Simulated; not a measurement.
# Pt4Hf4Ge4, r2SCAN: a self-consistent calculation at fixed positions

Program: an electronic-structure code (development build), plane waves with its own PAW datasets. The cell is a known structure type with other elements put in, at an estimated volume. It was generated, and needn't be a real material.

## Input

Lengths are in Å, energies in eV and positions fractional. Keys for the starting density, mixing and convergence are left out.

```yaml
crystal:
  lattice:
    - [6.814601, 0.0, 0.0]
    - [0.0, 4.068639, 0.0]
    - [0.0, 0.0, 7.844964]
  atoms:
    - { symbol: Pt, position: [0.14473, 0.25, 0.06331] }
    - { symbol: Pt, position: [0.35527, 0.75, 0.56331] }
    - { symbol: Pt, position: [0.64473, 0.25, 0.43669] }
    - { symbol: Pt, position: [0.85527, 0.75, 0.93669] }
    - { symbol: Hf, position: [0.02709, 0.25, 0.68275] }
    - { symbol: Hf, position: [0.47291, 0.75, 0.18275] }
    - { symbol: Hf, position: [0.52709, 0.25, 0.81725] }
    - { symbol: Hf, position: [0.97291, 0.75, 0.31725] }
    - { symbol: Ge, position: [0.25502, 0.25, 0.3786] }
    - { symbol: Ge, position: [0.24498, 0.75, 0.8786] }
    - { symbol: Ge, position: [0.75502, 0.25, 0.1214] }
    - { symbol: Ge, position: [0.74498, 0.75, 0.6214] }
kpoints:
  mp_grid: { grid: [3, 5, 3], shift: [0.0, 0.5, 0.5] }
magnetization:
  spin_polarized: false
scf:
  occupations: { method: fermi_dirac }
  lower_state_search: "off"
hamiltonian:
  pseudopotentials: { kind: paw }
  xc: r2scan
basis:
  ecutwfc: 500
```

## Result

- Free energy: -130301.9146 eV per cell, -10858.4929 eV per atom (its zero depends on the PAW datasets)
- Energy extrapolated to zero smearing: -130301.8899 eV per cell
- Valence electrons: 232
- k-points at the start of the run: 12
- Spin: not polarised

Electrons near each atom are the smooth valence density's integral over a sphere (radii in Å: Pt 1.40, Hf 1.40, Ge 1.40). The spheres may overlap, only waves up to 11 Å⁻¹ are summed, and the values aren't ionic charges.

| Atom | Electrons |
|---|---|
| Pt 1 | 17.12 |
| Pt 2 | 17.12 |
| Pt 3 | 17.12 |
| Pt 4 | 17.12 |
| Hf 5 | 23.75 |
| Hf 6 | 23.75 |
| Hf 7 | 23.75 |
| Hf 8 | 23.75 |
| Ge 9 | 13.28 |
| Ge 10 | 13.28 |
| Ge 11 | 13.28 |
| Ge 12 | 13.28 |

Long-wave Fourier components of the smooth valence density, as its integral over the cell times exp(-iG·r), in electrons:

| h k l | d, Å | Re | Im |
|---|---|---|---|
| 1 0 1 | 5.145 | -0.81 | 0.00 |
| 1 0 -1 | 5.145 | -0.81 | 0.00 |
| 0 0 2 | 3.922 | -14.0 | 0.00 |
| 0 1 1 | 3.612 | 21.3 | 0.00 |
| 0 1 -1 | 3.612 | -21.3 | 0.00 |
| 2 0 0 | 3.407 | 17.3 | 0.00 |
| 1 0 2 | 3.400 | 4.63 | 0.00 |
| 1 0 -2 | 3.400 | -4.63 | 0.00 |
| 1 1 1 | 3.191 | 0.47 | 0.00 |
| 1 1 -1 | 3.191 | 0.47 | 0.00 |
| 1 -1 1 | 3.191 | -0.47 | 0.00 |
| 1 -1 -1 | 3.191 | -0.47 | 0.00 |
| 2 0 1 | 3.125 | 6.34 | 0.00 |
| 2 0 -1 | 3.125 | -6.34 | 0.00 |

This state isn't known to be the ground state.
